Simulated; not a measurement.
# Pd4Zr4GaGe3, a composed functional: a self-consistent calculation at fixed positions

Program: an electronic-structure code (development build), plane waves with its own PAW datasets. The cell is a crystal's, with a point defect. It was generated, and needn't be a real material.

## Input

Lengths are in Å, energies in eV and positions fractional. Keys for the starting density, mixing and convergence are left out.

```yaml
crystal:
  lattice:
    - [6.721969, 0.011634, -0.002685]
    - [0.006946, 4.004888, 0.00328]
    - [-0.003091, 0.006324, 7.722181]
  atoms:
    - { symbol: Pd, position: [0.157472, 0.279666, 0.049549] }
    - { symbol: Pd, position: [0.349609, 0.799954, 0.518629] }
    - { symbol: Pd, position: [0.644424, 0.280104, 0.423474] }
    - { symbol: Pd, position: [0.895631, 0.726866, 0.921494] }
    - { symbol: Zr, position: [0.032994, 0.318054, 0.649187] }
    - { symbol: Zr, position: [0.455404, 0.727498, 0.20237] }
    - { symbol: Zr, position: [0.518038, 0.261319, 0.82163] }
    - { symbol: Zr, position: [0.94292, 0.673979, 0.326142] }
    - { symbol: Ga, position: [0.24805, 0.284286, 0.3616] }
    - { symbol: Ge, position: [0.257977, 0.693173, 0.874309] }
    - { symbol: Ge, position: [0.773917, 0.333647, 0.120846] }
    - { symbol: Ge, position: [0.747629, 0.799539, 0.630262] }
kpoints:
  mp_grid: { grid: [3, 5, 3], shift: [0.0, 0.5, 0.5] }
magnetization:
  spin_polarized: false
scf:
  occupations: { method: fermi_dirac, width: 0.1423 }
  lower_state_search: "off"
hamiltonian:
  pseudopotentials: { kind: paw }
  xc: { exchange: rpw86, correlation: pbe }
basis:
  ecutwfc: 420
```

## Result

- Free energy: -61760.5618 eV per cell, -5146.7135 eV per atom (its zero depends on the PAW datasets)
- Energy extrapolated to zero smearing: -61760.3733 eV per cell
- Valence electrons: 175
- k-points at the start of the run: 23
- Spin: not polarised

Electrons near each atom are the smooth valence density's integral over a sphere (radii in Å: Pd 1.40, Zr 1.40, Ga 1.40, Ge 1.40). The spheres may overlap, only waves up to 11 Å⁻¹ are summed, and the values aren't ionic charges.

| Atom | Electrons |
|---|---|
| Pd 1 | 17.60 |
| Pd 2 | 17.52 |
| Pd 3 | 17.55 |
| Pd 4 | 17.55 |
| Zr 5 | 10.08 |
| Zr 6 | 10.14 |
| Zr 7 | 10.01 |
| Zr 8 | 10.28 |
| Ga 9 | 12.76 |
| Ge 10 | 13.55 |
| Ge 11 | 13.49 |
| Ge 12 | 13.31 |

Long-wave Fourier components of the smooth valence density, as its integral over the cell times exp(-iG·r), in electrons:

| h k l | d, Å | Re | Im |
|---|---|---|---|
| 0 0 1 | 7.722 | -2.31 | -3.93 |
| 1 0 0 | 6.722 | 3.17 | -3.51 |
| 1 0 -1 | 5.072 | 22.0 | -8.17 |
| 1 0 1 | 5.068 | 20.2 | 0.59 |
| 0 1 0 | 4.005 | -19.9 | 0.66 |
| 0 0 2 | 3.861 | 20.4 | 11.4 |
| 0 1 1 | 3.558 | -32.4 | 5.37 |
| 0 1 -1 | 3.553 | 11.6 | -9.81 |
| 1 1 0 | 3.446 | -8.74 | 0.71 |
| 1 -1 0 | 3.435 | -8.62 | -2.34 |
| 2 0 0 | 3.361 | -25.6 | 7.78 |
| 1 0 -2 | 3.349 | -8.90 | -2.11 |
| 1 0 2 | 3.347 | 15.8 | -11.8 |
| 1 1 1 | 3.148 | -16.6 | 0.56 |

This state isn't known to be the ground state.
